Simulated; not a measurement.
# Sc3NIn, r2SCAN: a self-consistent calculation at fixed positions

Program: an electronic-structure code (development build), plane waves with its own PAW datasets. The cell is a crystal's, with a point defect. It was generated, and needn't be a real material.

## Input

Lengths are in Å, energies in eV and positions fractional. Keys for the starting density, mixing and convergence are left out.

```yaml
crystal:
  lattice:
    - [4.402934, 0.068093, -0.043497]
    - [0.068093, 4.415983, -0.05007]
    - [-0.043497, -0.05007, 4.443229]
  atoms:
    - { symbol: Sc, position: [0.995894, 0.991544, 0.001357] }
    - { symbol: "N", position: [0.464732, 0.534573, 0.474397] }
    - { symbol: Sc, position: [0.543983, 0.542459, 0.947682] }
    - { symbol: Sc, position: [0.022317, 0.456762, 0.506243] }
    - { symbol: In, position: [0.528332, 0.020379, 0.519438] }
kpoints:
  mp_grid: { grid: [4, 4, 4], shift: [0.5, 0.0, 0.0] }
magnetization:
  spin_polarized: false
scf:
  occupations: { method: gaussian, width: 0.059 }
  lower_state_search: "off"
hamiltonian:
  pseudopotentials: { kind: paw }
  xc: r2scan
basis:
  ecutwfc: 500
```

## Result

- Free energy: -12419.7585 eV per cell, -2483.9517 eV per atom (its zero depends on the PAW datasets)
- Energy extrapolated to zero smearing: -12419.7529 eV per cell
- Valence electrons: 51
- k-points at the start of the run: 32
- Spin: not polarised

Electrons near each atom are the smooth valence density's integral over a sphere (radii in Å: Sc 1.40, N 1.02, In 1.40). The spheres may overlap, only waves up to 11 Å⁻¹ are summed, and the values aren't ionic charges.

| Atom | Electrons |
|---|---|
| Sc 1 | 9.61 |
| N 2 | 4.97 |
| Sc 3 | 9.81 |
| Sc 4 | 9.90 |
| In 5 | 11.82 |

Long-wave Fourier components of the smooth valence density, as the integral over the cell of the density times exp(-iG·r), in electrons:

| h k l | d, Å | Re | Im |
|---|---|---|---|
| 0 0 1 | 4.442 | -6.21 | 3.54 |
| 0 1 0 | 4.414 | -1.99 | -0.01 |
| 1 0 0 | 4.401 | -5.36 | 2.15 |
| 0 1 -1 | 3.166 | 2.77 | 4.85 |
| 1 1 0 | 3.165 | 1.61 | -1.26 |
| 1 0 -1 | 3.157 | 6.12 | 4.44 |
| 1 0 1 | 3.097 | 4.28 | 0.05 |
| 0 1 1 | 3.097 | 2.22 | 3.10 |
| 1 -1 0 | 3.070 | 2.39 | 4.31 |
| 1 1 -1 | 2.615 | 18.0 | -3.59 |
| 1 1 1 | 2.542 | 18.8 | -3.46 |
| 1 -1 1 | 2.528 | 19.1 | -3.67 |
| 1 -1 -1 | 2.523 | 18.8 | -4.23 |
| 0 0 2 | 2.221 | 20.7 | 1.90 |

This state isn't known to be the ground state.
